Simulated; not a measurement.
# Y2Si2O7, PBE: a self-consistent calculation at fixed positions

Program: an electronic-structure code (development build), plane waves with its own PAW datasets. The cell is a slab in vacuum. It was generated, and needn't be a real material.

## Input

Lengths are in Å, energies in eV and positions fractional. Keys for the starting density, mixing and convergence are left out.

```yaml
crystal:
  lattice:
    - [6.845529, 0.0, 0.0]
    - [1.678429, -5.356147, 0.0]
    - [0.0, 0.0, 18.85140693]
  atoms:
    - { symbol: "Y", position: [0.99645, 0.670894, 0.5539908] }
    - { symbol: "Y", position: [0.349626, 0.321083, 0.4265126] }
    - { symbol: Si, position: [0.887714, 0.186417, 0.44695309] }
    - { symbol: Si, position: [0.45283, 0.75194, 0.53004081] }
    - { symbol: O, position: [0.378799, 0.957435, 0.58773932] }
    - { symbol: O, position: [0.668096, 0.390946, 0.41226068] }
    - { symbol: O, position: [0.680931, 0.581274, 0.55201024] }
    - { symbol: O, position: [0.846204, 0.048055, 0.52023999] }
    - { symbol: O, position: [0.319118, 0.584421, 0.51151187] }
    - { symbol: O, position: [0.490097, 0.922691, 0.45244775] }
    - { symbol: O, position: [0.015112, 0.382842, 0.46245713] }
kpoints:
  mp_grid: { grid: [3, 4, 1], shift: [0.0, 0.5, 0.0] }
magnetization:
  spin_polarized: false
scf:
  occupations: { method: fermi_dirac }
hamiltonian:
  pseudopotentials: { kind: paw }
  xc: pbe
basis:
  ecutwfc: 420
```

## Result

- Free energy: -12948.3145 eV per cell, -1177.1195 eV per atom (its zero depends on the PAW datasets)
- Energy extrapolated to zero smearing: -12948.2358 eV per cell
- Valence electrons: 72
- k-points at the start of the run: 6
- Spin: not polarised

Electrons near each atom are the smooth valence density's integral over a sphere (radii in Å: Y 1.40, Si 1.40, O 0.95). The spheres may overlap, only waves up to 11 Å⁻¹ are summed, and the values aren't ionic charges.

| Atom | Electrons |
|---|---|
| Y 1 | 8.81 |
| Y 2 | 8.91 |
| Si 3 | 5.57 |
| Si 4 | 7.47 |
| O 5 | 5.72 |
| O 6 | 5.64 |
| O 7 | 5.74 |
| O 8 | 5.73 |
| O 9 | 5.95 |
| O 10 | 5.64 |
| O 11 | 5.81 |

Long-wave Fourier components of the smooth valence density, as its integral over the cell times exp(-iG·r), in electrons:

| h k l | d, Å | Re | Im |
|---|---|---|---|
| 0 0 1 | 18.851 | -66.4 | -1.69 |
| 0 0 2 | 9.426 | 51.3 | 2.54 |
| 1 0 0 | 6.532 | -6.05 | -0.74 |
| 0 0 3 | 6.284 | -31.4 | -2.11 |
| 1 0 1 | 6.172 | 5.06 | 3.42 |
| 1 0 -1 | 6.172 | 4.33 | -2.27 |
| 1 0 2 | 5.369 | -1.14 | -5.26 |
| 1 0 -2 | 5.369 | -1.20 | 4.95 |
| 0 1 0 | 5.356 | -8.57 | 0.68 |
| 0 1 1 | 5.152 | -2.00 | 2.20 |
| 0 1 -1 | 5.152 | 18.1 | -4.69 |
| 1 1 0 | 4.927 | -3.33 | -2.04 |
| 1 1 1 | 4.767 | 4.75 | 0.26 |
| 1 1 -1 | 4.767 | 1.07 | 2.58 |

This state isn't known to be the ground state.
